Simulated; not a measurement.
# Ag2Ca6S4, r2SCAN: a self-consistent calculation at fixed positions

Program: an electronic-structure code (development build), plane waves with its own PAW datasets. The cell is a known structure type with other elements put in, at an estimated volume. It was generated, and needn't be a real material.

## Input

Lengths are in Å, energies in eV and positions fractional. Keys for the starting density, mixing and convergence are left out.

```yaml
crystal:
  lattice:
    - [0.0, 0.0, 7.205142]
    - [6.66601, 0.0, 0.0]
    - [3.333005, 6.572498, -3.602571]
  atoms:
    - { symbol: Ag, position: [0.0, 0.0, 0.0] }
    - { symbol: Ag, position: [0.5, 0.0, 0.0] }
    - { symbol: Ca, position: [0.25, 0.5, 0.0] }
    - { symbol: Ca, position: [0.75, 0.5, 0.0] }
    - { symbol: S, position: [0.1303, 0.138, 0.2606] }
    - { symbol: S, position: [0.8697, 0.862, 0.7394] }
    - { symbol: S, position: [0.3697, 0.3986, 0.7394] }
    - { symbol: S, position: [0.6303, 0.6014, 0.2606] }
    - { symbol: Ca, position: [0.4797, 0.7703, 0.4594] }
    - { symbol: Ca, position: [0.0203, 0.2297, 0.5406] }
    - { symbol: Ca, position: [0.5203, 0.2297, 0.5406] }
    - { symbol: Ca, position: [0.9797, 0.7703, 0.4594] }
kpoints:
  mp_grid: { grid: [3, 3, 3], shift: [0.0, 0.0, 0.0] }
magnetization:
  spin_polarized: false
scf:
  occupations: { method: cold, width: 0.0186 }
  lower_state_search: "off"
hamiltonian:
  pseudopotentials: { kind: paw }
  xc: r2scan
basis:
  ecutwfc: 500
```

## Result

- Free energy: -29773.9045 eV per cell, -2481.1587 eV per atom (its zero depends on the PAW datasets)
- Energy extrapolated to zero smearing: -29773.9040 eV per cell
- Valence electrons: 122
- k-points at the start of the run: 8
- Spin: not polarised

Electrons near each atom are the smooth valence density's integral over a sphere (radii in Å: Ag 1.40, Ca 1.40, S 1.32). The spheres may overlap, only waves up to 11 Å⁻¹ are summed, and the values aren't ionic charges.

| Atom | Electrons |
|---|---|
| Ag 1 | 18.04 |
| Ag 2 | 18.04 |
| Ca 3 | 8.37 |
| Ca 4 | 8.37 |
| S 5 | 5.39 |
| S 6 | 5.39 |
| S 7 | 5.39 |
| S 8 | 5.39 |
| Ca 9 | 8.42 |
| Ca 10 | 8.42 |
| Ca 11 | 8.42 |
| Ca 12 | 8.42 |

Long-wave Fourier components of the smooth valence density, as its integral over the cell times exp(-iG·r), in electrons:

| h k l | d, Å | Re | Im |
|---|---|---|---|
| 0 0 1 | 6.572 | 17.4 | 0.00 |
| 0 1 0 | 5.945 | 20.2 | 0.00 |
| 0 1 1 | 5.945 | 20.2 | 0.00 |
| 1 1 1 | 3.925 | -14.6 | 0.00 |
| 1 1 -1 | 3.925 | 14.6 | 0.00 |
| 1 -1 0 | 3.925 | 14.6 | 0.00 |
| 1 -1 -2 | 3.925 | -14.6 | 0.00 |
| 0 1 2 | 3.662 | 7.36 | 0.00 |
| 0 1 -1 | 3.662 | 7.36 | 0.00 |
| 2 0 -1 | 3.603 | 4.39 | 0.00 |
| 0 2 1 | 3.333 | 50.7 | 0.00 |
| 0 0 2 | 3.286 | 47.1 | 0.00 |
| 2 0 0 | 3.159 | 36.2 | 0.00 |
| 2 0 -2 | 3.159 | 36.2 | 0.00 |

This state isn't known to be the ground state.
